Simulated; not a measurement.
# NiLa2In8, PBE: a self-consistent calculation at fixed positions

Program: an electronic-structure code (development build), plane waves with its own PAW datasets. The cell is a known structure type with other elements put in, then strained and with its atoms displaced. It was generated, and needn't be a real material.

## Input

Lengths are in Å, energies in eV and positions fractional. Keys for the starting density, mixing and convergence are left out.

```yaml
crystal:
  lattice:
    - [4.800814, -0.030603, 0.07199]
    - [-0.030603, 4.695563, 0.015677]
    - [0.188343, 0.041015, 12.112711]
  atoms:
    - { symbol: Ni, position: [0.944644, 0.981998, 0.507184] }
    - { symbol: La, position: [0.987467, 0.049974, 0.791505] }
    - { symbol: La, position: [0.918195, 0.997995, 0.194243] }
    - { symbol: In, position: [0.549462, 0.95183, 0.028768] }
    - { symbol: In, position: [0.980118, 0.495015, 0.049085] }
    - { symbol: In, position: [0.971334, 0.450349, 0.620782] }
    - { symbol: In, position: [0.528897, 0.995906, 0.607618] }
    - { symbol: In, position: [0.891309, 0.501271, 0.398723] }
    - { symbol: In, position: [0.517946, 0.040513, 0.40261] }
    - { symbol: In, position: [0.460756, 0.498128, 0.854475] }
    - { symbol: In, position: [0.481695, 0.54809, 0.176922] }
kpoints:
  mp_grid: { grid: [4, 4, 2], shift: [0.5, 0.5, 0.0] }
magnetization:
  spin_polarized: false
scf:
  occupations: { method: fermi_dirac }
  lower_state_search: "off"
hamiltonian:
  pseudopotentials: { kind: paw }
  xc: pbe
basis:
  ecutwfc: 420
```

## Result

- Free energy: -63121.5556 eV per cell, -5738.3232 eV per atom (its zero depends on the PAW datasets)
- Energy extrapolated to zero smearing: -63121.4538 eV per cell
- Valence electrons: 144
- k-points at the start of the run: 16
- Spin: not polarised

Electrons near each atom are the smooth valence density's integral over a sphere (radii in Å: Ni 1.38, La 1.40, In 1.40). The spheres may overlap, only waves up to 11 Å⁻¹ are summed, and the values aren't ionic charges.

| Atom | Electrons |
|---|---|
| Ni 1 | 17.82 |
| La 2 | 8.28 |
| La 3 | 8.47 |
| In 4 | 11.66 |
| In 5 | 11.64 |
| In 6 | 11.63 |
| In 7 | 11.72 |
| In 8 | 11.56 |
| In 9 | 11.68 |
| In 10 | 11.42 |
| In 11 | 11.63 |

Long-wave Fourier components of the smooth valence density, as its integral over the cell times exp(-iG·r), in electrons:

| h k l | d, Å | Re | Im |
|---|---|---|---|
| 0 0 1 | 12.108 | -13.2 | -4.45 |
| 0 0 2 | 6.054 | 22.9 | -12.1 |
| 1 0 0 | 4.799 | 6.52 | 21.6 |
| 0 1 0 | 4.695 | 9.47 | 0.00 |
| 1 0 1 | 4.509 | -12.6 | -7.28 |
| 1 0 -1 | 4.415 | -24.9 | -13.7 |
| 0 1 1 | 4.388 | -17.1 | 7.97 |
| 0 1 -1 | 4.367 | -28.4 | 2.94 |
| 0 0 3 | 4.036 | -13.0 | -8.49 |
| 1 0 2 | 3.818 | 11.9 | 2.61 |
| 0 1 2 | 3.723 | 19.7 | 0.24 |
| 1 0 -2 | 3.706 | 8.37 | 16.7 |
| 0 1 -2 | 3.698 | 12.6 | 5.64 |
| 1 -1 0 | 3.378 | -7.92 | 13.2 |

This state isn't known to be the ground state.
